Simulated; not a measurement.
# Na2Au2F4, PBE: a self-consistent calculation at fixed positions

Program: an electronic-structure code (development build), plane waves with its own PAW datasets. The cell is a known structure type with other elements put in, then strained and with its atoms displaced. It was generated, and needn't be a real material.

## Input

Lengths are in Å, energies in eV and positions fractional. Keys for the starting density, mixing and convergence are left out.

```yaml
crystal:
  lattice:
    - [3.98777, 0.048123, -0.011833]
    - [1.923638, -5.80384, -0.022739]
    - [0.017268, -0.016818, -5.755382]
  atoms:
    - { symbol: Na, position: [0.299873, 0.363217, 0.751454] }
    - { symbol: Na, position: [0.708373, 0.625979, 0.26064] }
    - { symbol: Au, position: [0.96061, 0.028767, 0.767785] }
    - { symbol: Au, position: [0.992358, 0.958184, 0.229835] }
    - { symbol: F, position: [0.142373, 0.774463, 0.00444] }
    - { symbol: F, position: [0.91101, 0.213206, 0.492651] }
    - { symbol: F, position: [0.88554, 0.23218, 0.002648] }
    - { symbol: F, position: [0.090412, 0.770961, 0.499038] }
kpoints:
  mp_grid: { grid: [5, 3, 3], shift: [0.0, 0.5, 0.5] }
magnetization:
  spin_polarized: false
scf:
  occupations: { method: fermi_dirac }
  lower_state_search: "off"
hamiltonian:
  pseudopotentials: { kind: paw }
  xc: pbe
basis:
  ecutwfc: 420
```

## Result

- Free energy: -32495.0798 eV per cell, -4061.8850 eV per atom (its zero depends on the PAW datasets)
- Energy extrapolated to zero smearing: -32495.0294 eV per cell
- Valence electrons: 84
- k-points at the start of the run: 23
- Spin: not polarised

Electrons near each atom are the smooth valence density's integral over a sphere (radii in Å: Na 1.40, Au 1.40, F 0.96). The spheres may overlap, only waves up to 11 Å⁻¹ are summed, and the values aren't ionic charges.

| Atom | Electrons |
|---|---|
| Na 1 | 8.26 |
| Na 2 | 8.29 |
| Au 3 | 18.71 |
| Au 4 | 19.03 |
| F 5 | 7.01 |
| F 6 | 6.79 |
| F 7 | 6.89 |
| F 8 | 6.81 |

Long-wave Fourier components of the smooth valence density, as its integral over the cell times exp(-iG·r), in electrons:

| h k l | d, Å | Re | Im |
|---|---|---|---|
| 0 1 0 | 5.827 | 25.5 | 1.00 |
| 0 0 1 | 5.755 | 3.43 | -0.56 |
| 0 1 1 | 4.107 | 20.0 | 0.15 |
| 0 1 -1 | 4.082 | -13.9 | -0.98 |
| 1 0 0 | 3.800 | 41.5 | 3.45 |
| 1 1 0 | 3.745 | 37.0 | 4.40 |
| 1 0 1 | 3.177 | 11.9 | -1.76 |
| 1 0 -1 | 3.166 | -9.48 | 0.42 |
| 1 1 1 | 3.150 | -4.45 | -0.21 |
| 1 1 -1 | 3.128 | 13.2 | -0.44 |
| 0 2 0 | 2.913 | -0.89 | 1.05 |
| 0 0 2 | 2.878 | -13.9 | 0.74 |
| 1 -1 0 | 2.816 | 21.8 | 2.23 |
| 1 2 0 | 2.749 | 21.0 | 5.22 |

This state isn't known to be the ground state.
